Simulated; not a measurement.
# KSi3, PBE: a self-consistent calculation at fixed positions

Program: an electronic-structure code (development build), plane waves with its own PAW datasets. The cell is a known structure type with other elements put in, then strained and with its atoms displaced. It was generated, and needn't be a real material.

## Input

Lengths are in Å, energies in eV and positions fractional. Keys for the starting density, mixing and convergence are left out.

```yaml
crystal:
  lattice:
    - [4.340845, -0.010148, 0.007396]
    - [-0.010148, 4.301058, -0.007422]
    - [0.007396, -0.007422, 4.278318]
  atoms:
    - { symbol: K, position: [0.022168, 0.964287, 0.024651] }
    - { symbol: Si, position: [0.026335, 0.503125, 0.589442] }
    - { symbol: Si, position: [0.443364, 0.003789, 0.403995] }
    - { symbol: Si, position: [0.51548, 0.450982, 0.996816] }
kpoints:
  mp_grid: { grid: [4, 4, 4], shift: [0.0, 0.0, 0.0] }
magnetization:
  spin_polarized: false
scf:
  occupations: { method: fermi_dirac, width: 0.0116 }
  lower_state_search: "off"
hamiltonian:
  pseudopotentials: { kind: paw }
  xc: pbe
basis:
  ecutwfc: 420
```

## Result

- Free energy: -3441.5489 eV per cell, -860.3872 eV per atom (its zero depends on the PAW datasets)
- Energy extrapolated to zero smearing: -3441.5482 eV per cell
- Valence electrons: 21
- k-points at the start of the run: 36
- Spin: not polarised

Electrons near each atom are the smooth valence density's integral over a sphere (radii in Å: K 1.40, Si 1.40). The spheres may overlap, only waves up to 11 Å⁻¹ are summed, and the values aren't ionic charges.

| Atom | Electrons |
|---|---|
| K 1 | 8.19 |
| Si 2 | 2.96 |
| Si 3 | 3.02 |
| Si 4 | 3.02 |

Long-wave Fourier components of the smooth valence density, as its integral over the cell times exp(-iG·r), in electrons:

| h k l | d, Å | Re | Im |
|---|---|---|---|
| 1 0 0 | 4.341 | 4.48 | -1.81 |
| 0 1 0 | 4.301 | 4.33 | 0.80 |
| 0 0 1 | 4.278 | 5.05 | -1.04 |
| 1 -1 0 | 3.062 | 3.72 | -2.49 |
| 1 0 1 | 3.052 | 3.62 | 0.23 |
| 1 1 0 | 3.048 | 4.06 | 0.53 |
| 1 0 -1 | 3.042 | 4.06 | -0.46 |
| 0 1 -1 | 3.038 | 3.75 | 2.74 |
| 0 1 1 | 3.028 | 4.03 | -1.15 |
| 1 -1 1 | 2.496 | 4.60 | -2.11 |
| 1 -1 -1 | 2.485 | 5.29 | -0.94 |
| 1 1 -1 | 2.482 | 5.25 | 1.11 |
| 1 1 1 | 2.482 | 5.10 | -0.09 |
| 2 0 0 | 2.170 | 3.66 | -0.91 |

This state isn't known to be the ground state.
